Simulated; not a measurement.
# ZrB, PBEsol: a self-consistent calculation at fixed positions

Program: an electronic-structure code (development build), plane waves with its own PAW datasets. The cell is a known structure type with other elements put in, then strained and with its atoms displaced. It was generated, and needn't be a real material.

## Input

Lengths are in Å, energies in eV and positions fractional. Keys for the starting density, mixing and convergence are left out.

```yaml
crystal:
  lattice:
    - [-0.020707, 2.298495, 2.262537]
    - [2.294359, -0.037078, 2.278908]
    - [2.288171, 2.308679, -0.030891]
  atoms:
    - { symbol: Zr, position: [0.009602, 0.010707, 0.968259] }
    - { symbol: B, position: [0.509179, 0.492444, 0.498378] }
kpoints:
  mp_grid: { grid: [7, 7, 7], shift: [0.5, 0.0, 0.5] }
magnetization:
  spin_polarized: false
scf:
  occupations: { method: methfessel_paxton, width: 0.0425 }
  lower_state_search: "off"
hamiltonian:
  pseudopotentials: { kind: paw }
  xc: pbesol
basis:
  ecutwfc: 420
```

## Result

- Free energy: -4281.6087 eV per cell, -2140.8044 eV per atom (its zero depends on the PAW datasets)
- Energy extrapolated to zero smearing: -4281.6087 eV per cell
- Valence electrons: 15
- k-points at the start of the run: 172
- Spin: not polarised

Electrons near each atom are the smooth valence density's integral over a sphere (radii in Å: Zr 1.40, B 1.15). The spheres may overlap, only waves up to 11 Å⁻¹ are summed, and the values aren't ionic charges.

| Atom | Electrons |
|---|---|
| Zr 1 | 10.61 |
| B 2 | 3.09 |

Long-wave Fourier components of the smooth valence density, as its integral over the cell times exp(-iG·r), in electrons:

| h k l | d, Å | Re | Im |
|---|---|---|---|
| 0 1 0 | 2.682 | 3.99 | -0.41 |
| 0 0 1 | 2.673 | 3.88 | 1.03 |
| 1 0 0 | 2.657 | 3.95 | -0.24 |
| 1 1 1 | 2.625 | 3.89 | 0.37 |
| 1 0 1 | 2.322 | 4.95 | 0.51 |
| 0 1 1 | 2.301 | 4.86 | 0.57 |
| 1 1 0 | 2.286 | 4.79 | -0.50 |
| 0 1 -1 | 1.646 | 2.04 | -0.51 |
| 1 -1 0 | 1.644 | 2.11 | 0.00 |
| 1 0 -1 | 1.627 | 1.95 | -0.49 |
| 1 1 2 | 1.625 | 1.96 | 0.50 |
| 1 2 1 | 1.617 | 1.97 | 0.02 |
| 2 1 1 | 1.612 | 1.98 | 0.01 |
| 1 -1 1 | 1.409 | 1.09 | 0.23 |

This state isn't known to be the ground state.
